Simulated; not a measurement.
# F6CdSnCu2Fe2S4, PBE: a self-consistent calculation at fixed positions

Program: an electronic-structure code (development build), plane waves with its own PAW datasets. The cell is a stack of two films. It was generated, and needn't be a real material.

## Input

Lengths are in Å, energies in eV and positions fractional. Keys for the starting density, mixing and convergence are left out.

```yaml
crystal:
  lattice:
    - [5.307659, 0.099083, 0.035562]
    - [-2.552409, 5.478742, 0.136631]
    - [0.066381, 0.281593, 9.923922]
  atoms:
    - { symbol: F, position: [0.322083, 0.467481, 0.052975] }
    - { symbol: F, position: [0.155852, 0.321981, 0.29786] }
    - { symbol: F, position: [0.684984, 0.363187, 0.209969] }
    - { symbol: F, position: [0.762211, 0.940677, 0.110667] }
    - { symbol: F, position: [0.293434, 0.835186, 0.278558] }
    - { symbol: F, position: [0.786733, 0.76505, 0.3682] }
    - { symbol: Cd, position: [0.050336, 0.70805, 0.086247] }
    - { symbol: Sn, position: [0.746931, 0.068177, 0.294149] }
    - { symbol: Cu, position: [0.559117, 0.868952, 0.809537] }
    - { symbol: Cu, position: [0.246688, 0.255478, 0.691668] }
    - { symbol: Fe, position: [0.953674, 0.653028, 0.560239] }
    - { symbol: Fe, position: [0.829939, 0.460292, 0.939715] }
    - { symbol: S, position: [0.955476, 0.154024, 0.874985] }
    - { symbol: S, position: [0.050707, 0.376514, 0.493857] }
    - { symbol: S, position: [0.351169, 0.957159, 0.622935] }
    - { symbol: S, position: [0.647638, 0.559962, 0.752698] }
kpoints:
  mp_grid: { grid: [4, 3, 2], shift: [0.0, 0.0, 0.0] }
magnetization:
  spin_polarized: false
scf:
  occupations: { method: gaussian, width: 0.0127 }
  lower_state_search: "off"
hamiltonian:
  pseudopotentials: { kind: paw }
  xc: pbe
basis:
  ecutwfc: 420
```

## Result

- Free energy: -44941.8504 eV per cell, -2808.8657 eV per atom (its zero depends on the PAW datasets)
- Energy extrapolated to zero smearing: -44941.8488 eV per cell
- Valence electrons: 170
- k-points at the start of the run: 14
- Spin: not polarised

Electrons near each atom are the smooth valence density's integral over a sphere (radii in Å: F 0.96, Cd 1.40, Sn 1.40, Cu 1.40, Fe 1.40, S 1.32). The spheres may overlap, only waves up to 11 Å⁻¹ are summed, and the values aren't ionic charges.

| Atom | Electrons |
|---|---|
| F 1 | 6.56 |
| F 2 | 6.64 |
| F 3 | 6.64 |
| F 4 | 6.68 |
| F 5 | 6.64 |
| F 6 | 6.66 |
| Cd 7 | 18.76 |
| Sn 8 | 12.26 |
| Cu 9 | 18.59 |
| Cu 10 | 18.70 |
| Fe 11 | 15.63 |
| Fe 12 | 15.66 |
| S 13 | 5.28 |
| S 14 | 5.31 |
| S 15 | 5.30 |
| S 16 | 5.42 |

Long-wave Fourier components of the smooth valence density, as its integral over the cell times exp(-iG·r), in electrons:

| h k l | d, Å | Re | Im |
|---|---|---|---|
| 0 0 1 | 9.912 | 13.0 | 4.78 |
| 0 1 0 | 5.519 | -9.09 | 13.8 |
| 0 0 2 | 4.956 | -17.6 | -9.65 |
| 0 1 1 | 4.941 | -1.66 | 4.73 |
| 1 0 0 | 4.851 | 21.6 | 11.7 |
| 1 -1 0 | 4.715 | -9.77 | 0.32 |
| 0 1 -1 | 4.711 | -14.3 | 10.0 |
| 1 0 1 | 4.419 | 8.51 | -3.51 |
| 1 0 -1 | 4.297 | -12.9 | 27.5 |
| 1 -1 -1 | 4.280 | -11.8 | -11.8 |
| 1 -1 1 | 4.236 | -13.7 | 15.3 |
| 0 1 2 | 3.794 | -26.6 | 28.4 |
| 0 1 -2 | 3.589 | -34.2 | 6.71 |
| 1 0 2 | 3.530 | 6.25 | -11.1 |

This state isn't known to be the ground state.
